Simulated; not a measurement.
# Ir2Nb2, HSE06: a self-consistent calculation at fixed positions

Program: an electronic-structure code (development build), plane waves with its own PAW datasets. The cell is a known structure type with other elements put in, then strained and with its atoms displaced. It was generated, and needn't be a real material.

## Input

Lengths are in Å, energies in eV and positions fractional. Keys for the starting density, mixing and convergence are left out.

```yaml
crystal:
  lattice:
    - [4.244643, 0.05733, 0.060176]
    - [0.05733, 4.106329, 0.04909]
    - [0.05609, 0.045756, 3.848007]
  atoms:
    - { symbol: Ir, position: [0.500218, 0.501577, 0.986005] }
    - { symbol: Ir, position: [0.02046, 0.994029, 0.006879] }
    - { symbol: Nb, position: [0.00844, 0.514346, 0.510728] }
    - { symbol: Nb, position: [0.508678, 0.992245, 0.507698] }
kpoints:
  mp_grid: { grid: [3, 3, 3], shift: [0, 0, 0] }
magnetization:
  spin_polarized: false
scf:
  occupations: { method: fermi_dirac }
hamiltonian:
  pseudopotentials: { kind: paw }
  xc: hse06
basis:
  ecutwfc: 420
```

## Result

The hybrid ran on the mesh above. Its free energy and density were then corrected to a 4×5×5 mesh, by adding the change that a PBE run showed between the two meshes.

- Free energy: -32984.5964 eV per cell, -8246.1491 eV per atom (its zero depends on the PAW datasets)
- Valence electrons: 60
- k-points at the start of the run: 14
- Spin: not polarised

Electrons near each atom are the smooth valence density's integral over a sphere (radii in Å: Ir 1.40, Nb 1.40). The spheres may overlap, only waves up to 11 Å⁻¹ are summed, and the values aren't ionic charges.

| Atom | Electrons |
|---|---|
| Ir 1 | 16.08 |
| Ir 2 | 16.07 |
| Nb 3 | 11.33 |
| Nb 4 | 11.33 |

Long-wave Fourier components of the smooth valence density, as its integral over the cell times exp(-iG·r), in electrons:

| h k l | d, Å | Re | Im |
|---|---|---|---|
| 1 0 0 | 4.242 | -0.10 | -1.63 |
| 0 1 0 | 4.104 | 0.02 | 1.86 |
| 0 0 1 | 3.846 | 7.25 | 1.55 |
| 1 1 0 | 2.990 | 6.55 | -0.02 |
| 1 -1 0 | 2.911 | 6.35 | -1.10 |
| 1 0 1 | 2.890 | -0.09 | -2.37 |
| 0 1 1 | 2.840 | -0.05 | -1.80 |
| 1 0 -1 | 2.810 | 0.01 | -0.07 |
| 0 1 -1 | 2.774 | 0.04 | 0.91 |
| 1 1 1 | 2.404 | 25.0 | -1.76 |
| 1 -1 1 | 2.324 | 23.6 | -1.66 |
| 1 1 -1 | 2.320 | 23.8 | -1.22 |
| 1 -1 -1 | 2.318 | 23.7 | -1.22 |
| 2 0 0 | 2.121 | 20.4 | -2.49 |

This state isn't known to be the ground state.
